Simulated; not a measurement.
# MgCl2O2H4, PBE: a self-consistent calculation at fixed positions

Program: an electronic-structure code (development build), plane waves with its own PAW datasets. The cell is disordered. It was generated, and needn't be a real material.

## Input

Lengths are in Å, energies in eV and positions fractional. Keys for the starting density, mixing and convergence are left out.

```yaml
crystal:
  lattice:
    - [3.837445, 0.479515, -0.730625]
    - [0.611634, 5.627145, -0.349506]
    - [-0.4285, 0.228194, 5.592358]
  atoms:
    - { symbol: Mg, position: [0.331686, 0.950253, 0.572544] }
    - { symbol: Cl, position: [0.542597, 0.425605, 0.845076] }
    - { symbol: Cl, position: [0.77785, 0.708015, 0.225373] }
    - { symbol: O, position: [0.142412, 0.810313, 0.975274] }
    - { symbol: O, position: [0.94196, 0.425177, 0.575186] }
    - { symbol: H, position: [0.658634, 0.199138, 0.386409] }
    - { symbol: H, position: [0.162299, 0.223184, 0.911505] }
    - { symbol: H, position: [0.695266, 0.034286, 0.992668] }
    - { symbol: H, position: [0.259794, 0.393695, 0.332408] }
kpoints:
  mp_grid: { grid: [5, 3, 4], shift: [0.0, 0.5, 0.5] }
magnetization:
  spin_polarized: false
scf:
  occupations: { method: fermi_dirac }
  lower_state_search: "off"
hamiltonian:
  pseudopotentials: { kind: paw }
  xc: pbe
basis:
  ecutwfc: 420
```

## Result

- Free energy: -5267.8875 eV per cell, -585.3208 eV per atom (its zero depends on the PAW datasets)
- Energy extrapolated to zero smearing: -5267.7976 eV per cell
- Valence electrons: 40
- k-points at the start of the run: 30
- Spin: not polarised

Electrons near each atom are the smooth valence density's integral over a sphere (radii in Å: Mg 1.40, Cl 1.28, O 0.95, H 0.66). The spheres may overlap, only waves up to 11 Å⁻¹ are summed, and the values aren't ionic charges.

| Atom | Electrons |
|---|---|
| Mg 1 | 8.41 |
| Cl 2 | 5.99 |
| Cl 3 | 6.01 |
| O 4 | 5.27 |
| O 5 | 5.25 |
| H 6 | 0.48 |
| H 7 | 0.40 |
| H 8 | 0.41 |
| H 9 | 0.41 |

Long-wave Fourier components of the smooth valence density, as its integral over the cell times exp(-iG·r), in electrons:

| h k l | d, Å | Re | Im |
|---|---|---|---|
| 0 1 0 | 5.506 | -0.77 | 5.82 |
| 0 0 1 | 5.426 | -2.54 | 5.36 |
| 0 1 1 | 3.930 | 2.58 | 3.80 |
| 0 1 -1 | 3.802 | -7.05 | 4.37 |
| 1 0 0 | 3.697 | 0.20 | -3.22 |
| 1 0 -1 | 3.498 | -5.32 | 4.37 |
| 1 1 0 | 3.476 | -0.62 | -7.52 |
| 1 1 -1 | 3.269 | 4.99 | 5.28 |
| 1 -1 0 | 2.778 | -6.04 | -10.4 |
| 0 2 0 | 2.753 | 3.63 | 10.8 |
| 1 0 1 | 2.747 | 5.64 | -0.08 |
| 0 0 2 | 2.713 | 6.89 | -3.99 |
| 1 -1 -1 | 2.713 | 5.04 | 4.23 |
| 1 1 1 | 2.673 | 12.2 | 13.3 |

This state isn't known to be the ground state.
